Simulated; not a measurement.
# Zn13Mg, a composed functional: a self-consistent calculation at fixed positions

Program: an electronic-structure code (development build), plane waves with its own PAW datasets. The cell is a known structure type with other elements put in, then strained and with its atoms displaced. It was generated, and needn't be a real material.

## Input

Lengths are in Å, energies in eV and positions fractional. Keys for the starting density, mixing and convergence are left out.

```yaml
crystal:
  lattice:
    - [3.677504, 3.718529, 4.122635]
    - [3.714128, -3.642741, 4.017659]
    - [2.857632, -0.070232, -3.926092]
  atoms:
    - { symbol: Zn, position: [0.369249, 0.786772, 0.3217] }
    - { symbol: Zn, position: [0.214038, 0.619665, 0.666101] }
    - { symbol: Zn, position: [0.623546, 0.217771, 0.693722] }
    - { symbol: Zn, position: [0.777579, 0.369966, 0.33015] }
    - { symbol: Mg, position: [0.995577, 0.00522, 0.49943] }
    - { symbol: Zn, position: [0.353128, 0.007175, 0.797947] }
    - { symbol: Zn, position: [0.007965, 0.650123, 0.222885] }
    - { symbol: Zn, position: [0.643789, 0.997989, 0.195219] }
    - { symbol: Zn, position: [0.004303, 0.330915, 0.79299] }
    - { symbol: Zn, position: [0.220934, 0.227725, 0.360792] }
    - { symbol: Zn, position: [0.767758, 0.778623, 0.636221] }
    - { symbol: Zn, position: [0.62014, 0.605414, 0.941373] }
    - { symbol: Zn, position: [0.390182, 0.401038, 0.092669] }
    - { symbol: Zn, position: [0.001335, 0.003714, 0.988624] }
kpoints:
  mp_grid: { grid: [3, 3, 4], shift: [0.0, 0.5, 0.5] }
magnetization:
  spin_polarized: false
scf:
  occupations: { method: cold, width: 0.018 }
  lower_state_search: "off"
hamiltonian:
  pseudopotentials: { kind: paw }
  xc: { exchange: { rpw86: 0.25, slater: 0.75 }, correlation: lda }
basis:
  ecutwfc: 420
```

## Result

- Free energy: -44551.1525 eV per cell, -3182.2252 eV per atom (its zero depends on the PAW datasets)
- Energy extrapolated to zero smearing: -44551.1526 eV per cell
- Valence electrons: 166
- k-points at the start of the run: 18
- Spin: not polarised

Electrons near each atom are the smooth valence density's integral over a sphere (radii in Å: Zn 1.40, Mg 1.40). The spheres may overlap, only waves up to 11 Å⁻¹ are summed, and the values aren't ionic charges.

| Atom | Electrons |
|---|---|
| Zn 1 | 11.49 |
| Zn 2 | 11.46 |
| Zn 3 | 11.47 |
| Zn 4 | 11.50 |
| Mg 5 | 9.84 |
| Zn 6 | 11.59 |
| Zn 7 | 11.59 |
| Zn 8 | 11.54 |
| Zn 9 | 11.60 |
| Zn 10 | 11.49 |
| Zn 11 | 11.44 |
| Zn 12 | 11.54 |
| Zn 13 | 11.59 |
| Zn 14 | 11.63 |

Long-wave Fourier components of the smooth valence density, as its integral over the cell times exp(-iG·r), in electrons:

| h k l | d, Å | Re | Im |
|---|---|---|---|
| 1 0 0 | 6.099 | 4.34 | -0.39 |
| 0 1 0 | 6.052 | 5.26 | -1.87 |
| 1 1 0 | 5.383 | 2.24 | -0.29 |
| 0 0 1 | 4.754 | -0.60 | -1.17 |
| 1 0 -1 | 4.026 | -6.95 | 0.12 |
| 1 1 -1 | 3.987 | -3.98 | -0.87 |
| 0 1 -1 | 3.917 | -7.10 | -4.15 |
| 1 -1 0 | 3.679 | 1.80 | 1.65 |
| 0 1 1 | 3.582 | -2.81 | 2.15 |
| 1 0 1 | 3.523 | -10.9 | 2.81 |
| 1 1 1 | 3.251 | 6.35 | -2.00 |
| 2 1 0 | 3.236 | 3.02 | -0.32 |
| 1 2 0 | 3.215 | -4.22 | -3.30 |
| 2 0 0 | 3.050 | -1.90 | -3.29 |

This state isn't known to be the ground state.
